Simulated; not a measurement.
# Hg2O2Cl, BLYP: a self-consistent calculation at fixed positions

Program: an electronic-structure code (development build), plane waves with its own PAW datasets. The cell is a known structure type with other elements put in, at an estimated volume. It was generated, and needn't be a real material.

## Input

Lengths are in Å, energies in eV and positions fractional. Keys for the starting density, mixing and convergence are left out.

```yaml
crystal:
  lattice:
    - [0.0, 3.825203, 0.0]
    - [3.825203, 0.0, 0.0]
    - [1.912601, 1.912601, -6.359033]
  atoms:
    - { symbol: Hg, position: [0.15, 0.15, 0.7] }
    - { symbol: Hg, position: [0.85, 0.85, 0.3] }
    - { symbol: O, position: [0.75, 0.25, 0.5] }
    - { symbol: O, position: [0.25, 0.75, 0.5] }
    - { symbol: Cl, position: [0.5, 0.5, 0.0] }
kpoints:
  mp_grid: { grid: [5, 5, 3], shift: [0.0, 0.0, 0.5] }
magnetization:
  spin_polarized: false
scf:
  occupations: { method: fermi_dirac, width: 0.0309 }
  lower_state_search: "off"
hamiltonian:
  pseudopotentials: { kind: paw }
  xc: blyp
basis:
  ecutwfc: 420
```

## Result

- Free energy: -29899.4130 eV per cell, -5979.8826 eV per atom (its zero depends on the PAW datasets)
- Energy extrapolated to zero smearing: -29899.4035 eV per cell
- Valence electrons: 59
- k-points at the start of the run: 24
- Spin: not polarised

Electrons near each atom are the smooth valence density's integral over a sphere (radii in Å: Hg 1.40, O 0.95, Cl 1.28). The spheres may overlap, only waves up to 11 Å⁻¹ are summed, and the values aren't ionic charges.

| Atom | Electrons |
|---|---|
| Hg 1 | 18.40 |
| Hg 2 | 18.40 |
| O 3 | 5.47 |
| O 4 | 5.47 |
| Cl 5 | 6.09 |

Long-wave Fourier components of the smooth valence density, as its integral over the cell times exp(-iG·r), in electrons:

| h k l | d, Å | Re | Im |
|---|---|---|---|
| 0 0 1 | 6.359 | -16.2 | 0.00 |
| 0 1 0 | 3.663 | 12.4 | 0.00 |
| 0 1 1 | 3.663 | 12.4 | 0.00 |
| 1 0 0 | 3.663 | 12.4 | 0.00 |
| 1 0 1 | 3.663 | 12.4 | 0.00 |
| 0 0 2 | 3.179 | -8.19 | 0.00 |
| 0 1 2 | 2.840 | -25.9 | 0.00 |
| 0 1 -1 | 2.840 | -25.9 | 0.00 |
| 1 0 2 | 2.840 | -25.9 | 0.00 |
| 1 0 -1 | 2.840 | -25.9 | 0.00 |
| 1 1 1 | 2.705 | 17.5 | 0.00 |
| 1 -1 0 | 2.705 | 17.5 | 0.00 |
| 1 1 0 | 2.489 | 3.68 | 0.00 |
| 1 1 2 | 2.489 | 3.68 | 0.00 |

This state isn't known to be the ground state.
